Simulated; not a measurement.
# KRh2P2, a composed functional: a self-consistent calculation at fixed positions

Program: an electronic-structure code (development build), plane waves with its own PAW datasets. The cell is a slab in vacuum. It was generated, and needn't be a real material.

## Input

Lengths are in Å, energies in eV and positions fractional. Keys for the starting density, mixing and convergence are left out.

```yaml
crystal:
  lattice:
    - [4.030884, 0.0, 0.0]
    - [2.080203, 6.938828, 0.0]
    - [0.0, 0.0, 10.926211]
  atoms:
    - { symbol: K, position: [0.992691, 0.985268, 0.050563] }
    - { symbol: Rh, position: [0.162971, 0.616561, 0.311502] }
    - { symbol: Rh, position: [0.725744, 0.543468, 0.138325] }
    - { symbol: P, position: [0.288727, 0.354994, 0.168469] }
    - { symbol: P, position: [0.545578, 0.841026, 0.281476] }
kpoints:
  mp_grid: { grid: [5, 3, 1], shift: [0.5, 0.0, 0.0] }
magnetization:
  spin_polarized: false
scf:
  occupations: { method: cold, width: 0.0196 }
  lower_state_search: "off"
hamiltonian:
  pseudopotentials: { kind: paw }
  xc: { exchange: pbe, correlation: pbe }
basis:
  ecutwfc: 420
```

## Result

- Free energy: -15853.5621 eV per cell, -3170.7124 eV per atom (its zero depends on the PAW datasets)
- Energy extrapolated to zero smearing: -15853.5616 eV per cell
- Valence electrons: 53
- k-points at the start of the run: 8
- Spin: not polarised

Electrons near each atom are the smooth valence density's integral over a sphere (radii in Å: K 1.40, Rh 1.40, P 1.39). The spheres may overlap, only waves up to 11 Å⁻¹ are summed, and the values aren't ionic charges.

| Atom | Electrons |
|---|---|
| K 1 | 7.81 |
| Rh 2 | 16.03 |
| Rh 3 | 16.12 |
| P 4 | 4.46 |
| P 5 | 4.19 |

Long-wave Fourier components of the smooth valence density, as its integral over the cell times exp(-iG·r), in electrons:

| h k l | d, Å | Re | Im |
|---|---|---|---|
| 0 0 1 | 10.926 | 13.7 | -39.0 |
| 0 1 0 | 6.939 | -19.1 | 15.4 |
| 0 1 1 | 5.857 | 13.2 | 16.2 |
| 0 1 -1 | 5.857 | -12.9 | -21.4 |
| 0 0 2 | 5.463 | -12.4 | -10.4 |
| 0 1 2 | 4.292 | 8.60 | -3.55 |
| 0 1 -2 | 4.292 | 19.1 | -11.7 |
| 1 1 0 | 3.881 | 3.11 | 1.04 |
| 1 0 0 | 3.861 | 7.55 | 0.19 |
| 1 1 1 | 3.657 | 5.51 | -9.91 |
| 1 1 -1 | 3.657 | 1.10 | -10.7 |
| 0 0 3 | 3.642 | 2.88 | -3.99 |
| 1 0 1 | 3.640 | 0.44 | 7.13 |
| 1 0 -1 | 3.640 | 3.88 | 14.1 |

This state isn't known to be the ground state.
